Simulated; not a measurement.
# InO5H10Cl, PBE: a self-consistent calculation at fixed positions

Program: an electronic-structure code (development build), plane waves with its own PAW datasets. The system is an isolated atom, molecule or cluster in a periodic box.

## Input

Lengths are in Å, energies in eV and positions fractional. Keys for the starting density, mixing and convergence are left out.

```yaml
crystal:
  lattice:
    - [12.588216, 0.0, 0.0]
    - [0.0, 12.588216, 0.0]
    - [0.0, 0.0, 12.588216]
  atoms:
    - { symbol: In, position: [0.5, 0.5, 0.5] }
    - { symbol: O, position: [0.653258869, 0.5, 0.5] }
    - { symbol: H, position: [0.699492586, 0.5, 0.561644956] }
    - { symbol: H, position: [0.699492586, 0.5, 0.438355044] }
    - { symbol: O, position: [0.5, 0.653258869, 0.5] }
    - { symbol: H, position: [0.5, 0.699492586, 0.561644956] }
    - { symbol: H, position: [0.5, 0.699492586, 0.438355044] }
    - { symbol: O, position: [0.346741131, 0.5, 0.5] }
    - { symbol: H, position: [0.300507414, 0.5, 0.561644956] }
    - { symbol: H, position: [0.300507414, 0.5, 0.438355044] }
    - { symbol: O, position: [0.5, 0.346741131, 0.5] }
    - { symbol: H, position: [0.5, 0.300507414, 0.561644956] }
    - { symbol: H, position: [0.5, 0.300507414, 0.438355044] }
    - { symbol: O, position: [0.5, 0.5, 0.653258869] }
    - { symbol: H, position: [0.5, 0.561644956, 0.699492586] }
    - { symbol: H, position: [0.5, 0.438355044, 0.699492586] }
    - { symbol: Cl, position: [0.5, 0.5, 0.304408648] }
kpoints:
  mp_grid: { grid: [1, 1, 1], shift: [0.0, 0.0, 0.0] }
magnetization:
  spin_polarized: false
scf:
  occupations: { method: fermi_dirac }
  lower_state_search: "off"
hamiltonian:
  pseudopotentials: { kind: paw }
  xc: pbe
basis:
  ecutwfc: 420
```

## Result

- Free energy: -9668.3639 eV per cell, -568.7273 eV per atom (its zero depends on the PAW datasets)
- Energy extrapolated to zero smearing: -9668.3578 eV per cell
- Valence electrons: 60
- k-points at the start of the run: 1
- Spin: not polarised

Electrons near each atom are the smooth valence density's integral over a sphere (radii in Å: In 1.40, O 0.95, H 0.66, Cl 1.28). The spheres may overlap, only waves up to 11 Å⁻¹ are summed, and the values aren't ionic charges.

| Atom | Electrons |
|---|---|
| In 1 | 12.72 |
| O 2 | 6.09 |
| H 3 | 1.03 |
| H 4 | 1.02 |
| O 5 | 6.09 |
| H 6 | 1.03 |
| H 7 | 1.02 |
| O 8 | 6.09 |
| H 9 | 1.03 |
| H 10 | 1.02 |
| O 11 | 6.09 |
| H 12 | 1.03 |
| H 13 | 1.02 |
| O 14 | 6.10 |
| H 15 | 1.03 |
| H 16 | 1.03 |
| Cl 17 | 6.23 |

Long-wave Fourier components of the smooth valence density, as its integral over the cell times exp(-iG·r), in electrons:

| h k l | d, Å | Re | Im |
|---|---|---|---|
| 0 0 1 | 12.588 | -49.0 | 0.27 |
| 0 1 0 | 12.588 | -50.4 | 0.00 |
| 1 0 0 | 12.588 | -50.6 | 0.00 |
| 0 1 1 | 8.901 | 40.4 | -0.08 |
| 0 1 -1 | 8.901 | 40.4 | 0.08 |
| 1 0 1 | 8.901 | 40.5 | -0.25 |
| 1 0 -1 | 8.901 | 40.5 | 0.25 |
| 1 1 0 | 8.901 | 41.6 | 0.00 |
| 1 -1 0 | 8.901 | 41.6 | 0.00 |
| 1 1 1 | 7.268 | -32.4 | 0.12 |
| 1 1 -1 | 7.268 | -32.4 | -0.12 |
| 1 -1 1 | 7.268 | -32.4 | 0.12 |
| 1 -1 -1 | 7.268 | -32.4 | -0.12 |
| 0 0 2 | 6.294 | 30.0 | -2.56 |

This state isn't known to be the ground state.
